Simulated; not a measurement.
# AsGe, HSE06: a self-consistent calculation at fixed positions

Program: an electronic-structure code (development build), plane waves with its own PAW datasets. The cell matches entry 1528444 of the Crystallography Open Database, at 1.026 times its volume per atom.

## Input

Lengths are in Å, energies in eV and positions fractional. Keys for the starting density, mixing and convergence are left out.

```yaml
crystal:
  lattice:
    - [-1.87316524, 1.87316524, 2.9405921]
    - [1.87316524, -1.87316524, 2.9405921]
    - [1.87316524, 1.87316524, -2.9405921]
  atoms:
    - { symbol: As, position: [0.414, 0.414, 0.0] }
    - { symbol: Ge, position: [0.0, 0.0, 0.0] }
kpoints:
  mp_grid: { grid: [3, 3, 4], shift: [0, 0, 0] }
magnetization:
  spin_polarized: false
scf:
  occupations: { method: fermi_dirac }
hamiltonian:
  pseudopotentials: { kind: paw }
  xc: hse06
basis:
  ecutwfc: 420
```

## Result

The hybrid ran on the mesh above. Its free energy and density were then corrected to a 6×6×7 mesh, by adding the change that a PBE run showed between the two meshes.

- Free energy: -9152.9052 eV per cell, -4576.4526 eV per atom (its zero depends on the PAW datasets)
- Valence electrons: 29
- k-points at the start of the run: 14
- Spin: not polarised

Electrons near each atom are the smooth valence density's integral over a sphere (radii in Å: As 1.40, Ge 1.40). The spheres may overlap, only waves up to 11 Å⁻¹ are summed, and the values aren't ionic charges.

| Atom | Electrons |
|---|---|
| As 1 | 14.07 |
| Ge 2 | 12.85 |

Long-wave Fourier components of the smooth valence density, as its integral over the cell times exp(-iG·r), in electrons:

| h k l | d, Å | Re | Im |
|---|---|---|---|
| 0 1 -1 | 3.160 | 1.00 | -5.33 |
| 0 1 0 | 3.160 | 1.00 | -5.33 |
| 1 0 0 | 3.160 | 1.00 | -5.33 |
| 1 0 -1 | 3.160 | 1.00 | -5.33 |
| 1 1 -1 | 2.941 | 14.2 | 8.76 |
| 0 0 1 | 2.649 | 18.1 | 0.00 |
| 1 -1 0 | 2.649 | 18.1 | 0.00 |
| 0 2 -1 | 1.968 | 10.5 | 6.17 |
| 1 1 0 | 1.968 | 10.5 | 6.17 |
| 1 1 -2 | 1.968 | 10.5 | 6.17 |
| 2 0 -1 | 1.968 | 10.5 | 6.17 |
| 1 -1 1 | 1.873 | 13.5 | 0.00 |
| 1 -1 -1 | 1.873 | 13.5 | 0.00 |
| 2 1 -1 | 1.737 | 6.72 | -6.04 |

This state isn't known to be the ground state.
